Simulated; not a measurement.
# OFH, a composed functional: a self-consistent calculation at fixed positions

Program: an electronic-structure code (development build), plane waves with its own PAW datasets. The system is an isolated atom, molecule or cluster in a periodic box.

## Input

Lengths are in Å, energies in eV and positions fractional. Keys for the starting density, mixing and convergence are left out.

```yaml
crystal:
  lattice:
    - [11.196584, 0.0, 0.0]
    - [0.0, 12.340514, 0.0]
    - [0.0, 0.0, 10.646059]
  atoms:
    - { symbol: O, position: [0.46392447, 0.484311942, 0.487914756] }
    - { symbol: F, position: [0.53607553, 0.579079981, 0.49583293] }
    - { symbol: H, position: [0.523068354, 0.420920019, 0.512085244] }
kpoints:
  mp_grid: { grid: [1, 1, 1], shift: [0.0, 0.0, 0.0] }
magnetization:
  spin_polarized: false
scf:
  occupations: { method: fermi_dirac, width: 0.029 }
  lower_state_search: "off"
hamiltonian:
  pseudopotentials: { kind: paw }
  xc: { exchange: r2scan, correlation: pbe }
basis:
  ecutwfc: 500
```

## Result

- Free energy: -1389.5680 eV per cell, -463.1893 eV per atom (its zero depends on the PAW datasets)
- Energy extrapolated to zero smearing: -1389.5680 eV per cell
- Valence electrons: 14
- k-points at the start of the run: 1
- Spin: not polarised

Electrons near each atom are the smooth valence density's integral over a sphere (radii in Å: O 0.95, F 0.96, H 0.66). The spheres may overlap, only waves up to 11 Å⁻¹ are summed, and the values aren't ionic charges.

| Atom | Electrons |
|---|---|
| O 1 | 5.73 |
| F 2 | 6.72 |
| H 3 | 0.85 |

Long-wave Fourier components of the smooth valence density, as its integral over the cell times exp(-iG·r), in electrons:

| h k l | d, Å | Re | Im |
|---|---|---|---|
| 0 1 0 | 12.341 | -12.8 | 2.41 |
| 1 0 0 | 11.197 | -13.3 | 0.28 |
| 0 0 1 | 10.646 | -13.6 | -0.59 |
| 1 1 0 | 8.292 | 11.3 | -2.39 |
| 1 -1 0 | 8.292 | 13.0 | 2.20 |
| 0 1 1 | 8.061 | 12.5 | -1.80 |
| 0 1 -1 | 8.061 | 12.3 | -2.92 |
| 1 0 1 | 7.715 | 12.9 | 0.28 |
| 1 0 -1 | 7.715 | 13.0 | -0.85 |
| 1 1 1 | 6.542 | -11.0 | 1.85 |
| 1 1 -1 | 6.542 | -11.0 | 2.86 |
| 1 -1 1 | 6.542 | -12.5 | -2.71 |
| 1 -1 -1 | 6.542 | -12.7 | -1.58 |
| 0 2 0 | 6.170 | 9.57 | -3.90 |

This state isn't known to be the ground state.
